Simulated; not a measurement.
# VW2Ga2, PBE with spin-orbit coupling: a self-consistent calculation at fixed positions

Program: an electronic-structure code (development build), plane waves with its own PAW datasets. The cell is a known structure type with other elements put in, at an estimated volume. It was generated, and needn't be a real material.

## Input

Lengths are in Å, energies in eV and positions fractional. Keys for the starting density, mixing and convergence are left out.

```yaml
crystal:
  lattice:
    - [0.0, 0.0, 3.565974]
    - [3.970612, -2.561396, 1.782987]
    - [3.970612, 2.561396, -1.782987]
  atoms:
    - { symbol: V, position: [0.0, 0.0, 0.0], spin: 2, spin_axis: [0.78621, 0.50718, -0.35305] }
    - { symbol: W, position: [0.5, 0.705, 0.705], spin: 1, spin_axis: [0.78621, 0.50718, -0.35305] }
    - { symbol: W, position: [0.5, 0.295, 0.295], spin: 1, spin_axis: [0.78621, 0.50718, -0.35305] }
    - { symbol: Ga, position: [0.8, 0.7, 0.3] }
    - { symbol: Ga, position: [0.2, 0.3, 0.7] }
kpoints:
  mp_grid: { grid: [6, 4, 4], shift: [0.5, 0.5, 0.5] }
magnetization:
  noncollinear: true
  spin_orbit: true
scf:
  occupations: { method: fermi_dirac }
hamiltonian:
  pseudopotentials: { kind: paw_fr }
  xc: pbe
basis:
  ecutwfc: 420
```

## Result

- Free energy: -31295.0913 eV per cell, -6259.0183 eV per atom (its zero depends on the PAW datasets)
- Energy extrapolated to zero smearing: -31295.0324 eV per cell
- Valence electrons: 67
- k-points at the start of the run: 48
- Spin: spinor wavefunctions, with every site's spin moment under 0.01 μB

Electrons near each atom are the smooth valence density's integral over a sphere (radii in Å: V 1.40, W 1.40, Ga 1.40). The spheres may overlap, only waves up to 11 Å⁻¹ are summed, and the values aren't ionic charges.

| Atom | Electrons |
|---|---|
| V 1 | 12.54 |
| W 2 | 12.35 |
| W 3 | 12.35 |
| Ga 4 | 13.23 |
| Ga 5 | 13.23 |

Long-wave Fourier components of the smooth valence density, as its integral over the cell times exp(-iG·r), in electrons:

| h k l | d, Å | Re | Im |
|---|---|---|---|
| 0 1 0 | 4.305 | -1.89 | 0.00 |
| 0 0 1 | 4.305 | -1.89 | 0.00 |
| 0 1 1 | 3.971 | 14.7 | 0.00 |
| 1 0 -1 | 3.253 | -5.68 | 0.00 |
| 1 1 0 | 3.253 | -5.68 | 0.00 |
| 1 1 -1 | 2.927 | -0.38 | 0.00 |
| 1 0 0 | 2.927 | -0.38 | 0.00 |
| 0 1 -1 | 2.561 | 5.77 | 0.00 |
| 1 0 -2 | 2.356 | 20.4 | 0.00 |
| 1 2 0 | 2.356 | 20.4 | 0.00 |
| 1 -1 -1 | 2.356 | 20.4 | 0.00 |
| 1 1 1 | 2.356 | 20.4 | 0.00 |
| 0 2 1 | 2.352 | 9.67 | 0.00 |
| 0 1 2 | 2.352 | 9.67 | 0.00 |

This state isn't known to be the ground state.
